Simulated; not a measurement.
# PdMg, PBE with spin-orbit coupling: a self-consistent calculation at fixed positions

Program: an electronic-structure code (development build), plane waves with its own PAW datasets. The cell is a known structure type with other elements put in, then strained and with its atoms displaced. It was generated, and needn't be a real material.

## Input

Lengths are in Å, energies in eV and positions fractional. Keys for the starting density, mixing and convergence are left out.

```yaml
crystal:
  lattice:
    - [3.118569, -0.000152, 0.000663]
    - [-0.000152, 3.137214, 0.002278]
    - [0.000663, 0.002278, 3.131476]
  atoms:
    - { symbol: Pd, position: [0.543055, 0.518806, 0.538211], spin: 1, spin_axis: [0.00021, 0.00073, 1.0] }
    - { symbol: Mg, position: [0.000829, 0.89573, 0.048709] }
kpoints:
  mp_grid: { grid: [6, 6, 6], shift: [0.0, 0.0, 0.5] }
magnetization:
  noncollinear: true
  spin_orbit: true
scf:
  occupations: { method: fermi_dirac, width: 0.062 }
hamiltonian:
  pseudopotentials: { kind: paw_fr }
  xc: pbe
basis:
  ecutwfc: 420
```

## Result

- Free energy: -8899.7405 eV per cell, -4449.8703 eV per atom (its zero depends on the PAW datasets)
- Energy extrapolated to zero smearing: -8899.7350 eV per cell
- Valence electrons: 28
- k-points at the start of the run: 216
- Spin: spinor wavefunctions, with every site's spin moment under 0.01 μB

Electrons near each atom are the smooth valence density's integral over a sphere (radii in Å: Pd 1.40, Mg 1.40). The spheres may overlap, only waves up to 11 Å⁻¹ are summed, and the values aren't ionic charges.

| Atom | Electrons |
|---|---|
| Pd 1 | 17.40 |
| Mg 2 | 9.45 |

Long-wave Fourier components of the smooth valence density, as its integral over the cell times exp(-iG·r), in electrons:

| h k l | d, Å | Re | Im |
|---|---|---|---|
| 0 1 0 | 3.137 | -6.23 | 5.91 |
| 0 0 1 | 3.131 | -4.81 | 0.68 |
| 1 0 0 | 3.119 | -4.34 | 3.20 |
| 0 1 1 | 2.218 | 13.7 | -0.91 |
| 0 1 -1 | 2.215 | 11.9 | 6.02 |
| 1 -1 0 | 2.212 | 13.2 | -5.03 |
| 1 1 0 | 2.212 | 12.7 | 0.46 |
| 1 0 1 | 2.210 | 13.2 | -6.01 |
| 1 0 -1 | 2.209 | 14.3 | 1.54 |
| 1 1 1 | 1.808 | 0.00 | 5.49 |
| 1 -1 -1 | 1.807 | -1.19 | -2.41 |
| 1 -1 1 | 1.806 | -2.72 | -2.03 |
| 1 1 -1 | 1.805 | -3.07 | 5.30 |
| 0 2 0 | 1.569 | 5.79 | 3.51 |

This state isn't known to be the ground state.
